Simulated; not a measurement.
# Ge2Li2Be2, r2SCAN: a self-consistent calculation at fixed positions

Program: an electronic-structure code (development build), plane waves with its own PAW datasets. The cell is a known structure type with other elements put in, at an estimated volume. It was generated, and needn't be a real material.

## Input

Lengths are in Å, energies in eV and positions fractional. Keys for the starting density, mixing and convergence are left out.

```yaml
crystal:
  lattice:
    - [3.626162, 0.0, 0.0]
    - [0.0, 3.626162, 0.0]
    - [0.0, 0.0, 6.015232]
  atoms:
    - { symbol: Ge, position: [0.0, 0.5, 0.7783] }
    - { symbol: Ge, position: [0.5, 0.0, 0.2217] }
    - { symbol: Li, position: [0.0, 0.5, 0.353] }
    - { symbol: Li, position: [0.5, 0.0, 0.647] }
    - { symbol: Be, position: [0.0, 0.0, 0.0] }
    - { symbol: Be, position: [0.5, 0.5, 0.0] }
kpoints:
  mp_grid: { grid: [5, 5, 3], shift: [0.5, 0.5, 0.0] }
magnetization:
  spin_polarized: false
scf:
  occupations: { method: fermi_dirac }
  lower_state_search: "off"
hamiltonian:
  pseudopotentials: { kind: paw }
  xc: r2scan
basis:
  ecutwfc: 500
```

## Result

- Free energy: -9203.1506 eV per cell, -1533.8584 eV per atom (its zero depends on the PAW datasets)
- Energy extrapolated to zero smearing: -9203.1010 eV per cell
- Valence electrons: 38
- k-points at the start of the run: 12
- Spin: not polarised

Electrons near each atom are the smooth valence density's integral over a sphere (radii in Å: Ge 1.40, Li 1.40, Be 1.31). The spheres may overlap, only waves up to 11 Å⁻¹ are summed, and the values aren't ionic charges.

| Atom | Electrons |
|---|---|
| Ge 1 | 13.31 |
| Ge 2 | 13.31 |
| Li 3 | 2.86 |
| Li 4 | 2.86 |
| Be 5 | 2.22 |
| Be 6 | 2.22 |

Long-wave Fourier components of the smooth valence density, as its integral over the cell times exp(-iG·r), in electrons:

| h k l | d, Å | Re | Im |
|---|---|---|---|
| 0 0 1 | 6.015 | 4.35 | 0.00 |
| 0 1 1 | 3.106 | 0.00 | -16.5 |
| 0 1 -1 | 3.106 | 0.00 | 16.5 |
| 1 0 1 | 3.106 | 0.00 | 16.5 |
| 1 0 -1 | 3.106 | 0.00 | -16.5 |
| 0 0 2 | 3.008 | -18.0 | 0.00 |
| 1 1 0 | 2.564 | -20.3 | 0.00 |
| 1 -1 0 | 2.564 | -20.3 | 0.00 |
| 1 1 1 | 2.359 | -0.49 | 0.00 |
| 1 1 -1 | 2.359 | -0.49 | 0.00 |
| 1 -1 1 | 2.359 | -0.49 | 0.00 |
| 1 -1 -1 | 2.359 | -0.49 | 0.00 |
| 0 1 2 | 2.315 | 0.00 | -8.73 |
| 0 1 -2 | 2.315 | 0.00 | 8.73 |

This state isn't known to be the ground state.
